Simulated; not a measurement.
# F4Cu4O4H4, a composed functional: a self-consistent calculation at fixed positions

Program: an electronic-structure code (development build), plane waves with its own PAW datasets. The cell is strained, with displaced atoms. It was generated, and needn't be a real material.

## Input

Lengths are in Å, energies in eV and positions fractional. Keys for the starting density, mixing and convergence are left out.

```yaml
crystal:
  lattice:
    - [5.384766, 0.027291, 0.040699]
    - [0.032826, 6.2485, -0.016797]
    - [-1.969723, -0.022479, 4.602529]
  atoms:
    - { symbol: F, position: [0.377214, 0.389775, 0.736053] }
    - { symbol: F, position: [0.125663, 0.88281, 0.256628] }
    - { symbol: F, position: [0.620476, 0.615028, 0.254062] }
    - { symbol: F, position: [0.877381, 0.115032, 0.737961] }
    - { symbol: Cu, position: [0.252961, 0.12121, 0.9949] }
    - { symbol: Cu, position: [0.247223, 0.626004, 0.012689] }
    - { symbol: Cu, position: [0.739605, 0.878129, 0.007934] }
    - { symbol: Cu, position: [0.753771, 0.376253, 0.986663] }
    - { symbol: O, position: [0.164366, 0.36411, 0.176766] }
    - { symbol: O, position: [0.336151, 0.869684, 0.818349] }
    - { symbol: O, position: [0.839288, 0.638165, 0.821737] }
    - { symbol: O, position: [0.665529, 0.133472, 0.177558] }
    - { symbol: H, position: [0.200866, 0.372071, 0.381424] }
    - { symbol: H, position: [0.29037, 0.874551, 0.613899] }
    - { symbol: H, position: [0.782466, 0.630291, 0.612061] }
    - { symbol: H, position: [0.709889, 0.122662, 0.387682] }
kpoints:
  mp_grid: { grid: [4, 3, 4], shift: [0.0, 0.0, 0.5] }
magnetization:
  spin_polarized: false
scf:
  occupations: { method: fermi_dirac }
  lower_state_search: "off"
hamiltonian:
  pseudopotentials: { kind: paw }
  xc: { exchange: { rpbe: 0.59, b88: 0.41 }, correlation: lyp }
basis:
  ecutwfc: 420
```

## Result

- Free energy: -32112.0728 eV per cell, -2007.0045 eV per atom (its zero depends on the PAW datasets)
- Energy extrapolated to zero smearing: -32111.9224 eV per cell
- Valence electrons: 132
- k-points at the start of the run: 24
- Spin: not polarised

Electrons near each atom are the smooth valence density's integral over a sphere (radii in Å: F 0.96, Cu 1.40, O 0.95, H 0.66). The spheres may overlap, only waves up to 11 Å⁻¹ are summed, and the values aren't ionic charges.

| Atom | Electrons |
|---|---|
| F 1 | 6.71 |
| F 2 | 6.71 |
| F 3 | 6.72 |
| F 4 | 6.71 |
| Cu 5 | 19.01 |
| Cu 6 | 18.96 |
| Cu 7 | 19.01 |
| Cu 8 | 18.91 |
| O 9 | 5.88 |
| O 10 | 5.90 |
| O 11 | 5.87 |
| O 12 | 5.87 |
| H 13 | 1.06 |
| H 14 | 1.09 |
| H 15 | 1.04 |
| H 16 | 1.01 |

Long-wave Fourier components of the smooth valence density, as its integral over the cell times exp(-iG·r), in electrons:

| h k l | d, Å | Re | Im |
|---|---|---|---|
| 0 1 0 | 6.248 | 0.62 | 0.43 |
| 1 0 0 | 4.966 | -0.73 | -0.21 |
| 0 0 1 | 4.617 | 72.0 | -0.18 |
| 1 0 -1 | 4.314 | 0.77 | -0.09 |
| 1 1 0 | 3.902 | 4.95 | -0.74 |
| 1 -1 0 | 3.874 | 3.80 | 0.60 |
| 0 1 -1 | 3.723 | -3.40 | 0.58 |
| 0 1 1 | 3.704 | 4.40 | 0.26 |
| 1 1 -1 | 3.569 | -5.73 | -1.16 |
| 1 -1 -1 | 3.531 | -6.49 | 0.22 |
| 0 2 0 | 3.124 | 2.09 | 0.02 |
| 1 0 1 | 2.873 | -1.71 | 0.25 |
| 2 0 -1 | 2.657 | -22.3 | -1.99 |
| 1 2 0 | 2.653 | -25.5 | -0.68 |

This state isn't known to be the ground state.
